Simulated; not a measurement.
# Ir8Er4, PBE: a self-consistent calculation at fixed positions

Program: an electronic-structure code (development build), plane waves with its own PAW datasets. The cell is a known structure type with other elements put in, at an estimated volume. It was generated, and needn't be a real material.

## Input

Lengths are in Å, energies in eV and positions fractional. Keys for the starting density, mixing and convergence are left out.

```yaml
crystal:
  lattice:
    - [5.42154, 0.0, 0.0]
    - [-2.71077, 4.695191, 0.0]
    - [0.0, 0.0, 8.837388]
  atoms:
    - { symbol: Ir, position: [0.0, 0.0, 0.0] }
    - { symbol: Ir, position: [0.0, 0.0, 0.5] }
    - { symbol: Er, position: [0.3333, 0.6667, 0.063] }
    - { symbol: Er, position: [0.6666, 0.3333, 0.563] }
    - { symbol: Er, position: [0.3333, 0.6667, 0.437] }
    - { symbol: Er, position: [0.6667, 0.3334, 0.937] }
    - { symbol: Ir, position: [0.833, 0.666, 0.25] }
    - { symbol: Ir, position: [0.167, 0.833, 0.75] }
    - { symbol: Ir, position: [0.334, 0.167, 0.25] }
    - { symbol: Ir, position: [0.167, 0.334, 0.75] }
    - { symbol: Ir, position: [0.833, 0.167, 0.25] }
    - { symbol: Ir, position: [0.666, 0.833, 0.75] }
kpoints:
  mp_grid: { grid: [4, 4, 2], shift: [0.0, 0.0, 0.0] }
magnetization:
  spin_polarized: false
scf:
  occupations: { method: methfessel_paxton, width: 0.0909 }
  lower_state_search: "off"
hamiltonian:
  pseudopotentials: { kind: paw }
  xc: pbe
basis:
  ecutwfc: 420
```

## Result

- Free energy: -143833.2788 eV per cell, -11986.1066 eV per atom (its zero depends on the PAW datasets)
- Energy extrapolated to zero smearing: -143833.2683 eV per cell
- Valence electrons: 224
- k-points at the start of the run: 14
- Spin: not polarised

Electrons near each atom are the smooth valence density's integral over a sphere (radii in Å: Ir 1.40, Er 1.40). The spheres may overlap, only waves up to 11 Å⁻¹ are summed, and the values aren't ionic charges.

| Atom | Electrons |
|---|---|
| Ir 1 | 15.97 |
| Ir 2 | 15.97 |
| Er 3 | 20.05 |
| Er 4 | 20.05 |
| Er 5 | 20.05 |
| Er 6 | 20.05 |
| Ir 7 | 15.99 |
| Ir 8 | 15.99 |
| Ir 9 | 15.99 |
| Ir 10 | 15.99 |
| Ir 11 | 15.99 |
| Ir 12 | 15.99 |

Long-wave Fourier components of the smooth valence density, as the integral over the cell of the density times exp(-iG·r), in electrons:

| h k l | d, Å | Re | Im |
|---|---|---|---|
| 1 -1 0 | 4.695 | 4.07 | -0.01 |
| 1 0 0 | 4.695 | 4.08 | -0.01 |
| 0 1 0 | 4.695 | 4.08 | 0.01 |
| 0 0 2 | 4.419 | -2.79 | 0.00 |
| 1 -1 1 | 4.146 | 0.96 | 0.01 |
| 1 -1 -1 | 4.146 | -0.96 | -0.01 |
| 1 0 1 | 4.146 | -0.96 | 0.00 |
| 1 0 -1 | 4.146 | 0.97 | 0.01 |
| 0 1 1 | 4.146 | 0.96 | 0.00 |
| 0 1 -1 | 4.146 | -0.97 | 0.01 |
| 1 -1 2 | 3.218 | -10.5 | -0.01 |
| 1 -1 -2 | 3.218 | -10.5 | -0.01 |
| 1 0 2 | 3.218 | -10.5 | 0.00 |
| 1 0 -2 | 3.218 | -10.5 | -0.01 |

This state isn't known to be the ground state. Spin polarisation was switched off, and a magnetic state may lie much lower.
